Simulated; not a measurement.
# YbCl3I, r2SCAN: a self-consistent calculation at fixed positions

Program: an electronic-structure code (development build), plane waves with its own PAW datasets. The system is an isolated atom, molecule or cluster in a periodic box.

## Input

Lengths are in Å, energies in eV and positions fractional. Keys for the starting density, mixing and convergence are left out.

```yaml
crystal:
  lattice:
    - [14.783752, 0.0, 0.0]
    - [0.0, 14.17396, 0.0]
    - [0.0, 0.0, 15.067522]
  atoms:
    - { symbol: Yb, position: [0.498607376, 0.512555417, 0.502126357], spin: 1 }
    - { symbol: Cl, position: [0.350767377, 0.634141911, 0.517438578] }
    - { symbol: Cl, position: [0.649232623, 0.607230003, 0.499701982] }
    - { symbol: Cl, position: [0.480762799, 0.420071497, 0.344161297] }
    - { symbol: I, position: [0.497512667, 0.365858089, 0.655838703] }
kpoints:
  mp_grid: { grid: [1, 1, 1], shift: [0.0, 0.0, 0.0] }
magnetization:
  spin_polarized: true
scf:
  occupations: { method: gaussian, width: 0.0194 }
hamiltonian:
  pseudopotentials: { kind: paw }
  xc: r2scan
basis:
  ecutwfc: 500
```

## Result

- Free energy: -24589.5802 eV per cell, -4917.9160 eV per atom (its zero depends on the PAW datasets)
- Energy extrapolated to zero smearing: -24589.5802 eV per cell
- Valence electrons: 62
- k-points at the start of the run: 1
- Spin: collinear
- Total spin moment of the cell: about 2.0 μB

Electrons near each atom are the smooth valence density's integral over a sphere (radii in Å: Yb 1.40, Cl 1.28, I 1.40). The spheres may overlap, only waves up to 11 Å⁻¹ are summed, and the values aren't ionic charges. The spin moments are the program's own, from other spheres that don't overlap.

| Atom | Electrons | Spin moment, μB |
|---|---|---|
| Yb 1 | 21.71 | 0.68 |
| Cl 2 | 6.08 | 0.24 |
| Cl 3 | 6.14 | 0.15 |
| Cl 4 | 6.09 | 0.21 |
| I 5 | 14.96 | 0.43 |

Long-wave Fourier components of the smooth valence density, as its integral over the cell times exp(-iG·r), in electrons:

| h k l | d, Å | Re | Im |
|---|---|---|---|
| 0 0 1 | 15.068 | -50.1 | 8.95 |
| 1 0 0 | 14.784 | -54.7 | -1.30 |
| 0 1 0 | 14.174 | -50.0 | -4.27 |
| 1 0 1 | 10.553 | 43.4 | -7.76 |
| 1 0 -1 | 10.553 | 43.2 | 9.25 |
| 0 1 1 | 10.324 | 48.1 | -7.23 |
| 0 1 -1 | 10.324 | 34.8 | 2.22 |
| 1 1 0 | 10.231 | 44.9 | 8.41 |
| 1 -1 0 | 10.231 | 44.7 | -7.52 |
| 1 1 1 | 8.464 | -43.6 | 3.82 |
| 1 1 -1 | 8.464 | -30.3 | -6.37 |
| 1 -1 1 | 8.464 | -29.5 | 5.11 |
| 1 -1 -1 | 8.464 | -43.1 | -2.67 |
| 0 0 2 | 7.534 | 26.2 | -10.2 |

This state isn't known to be the ground state.
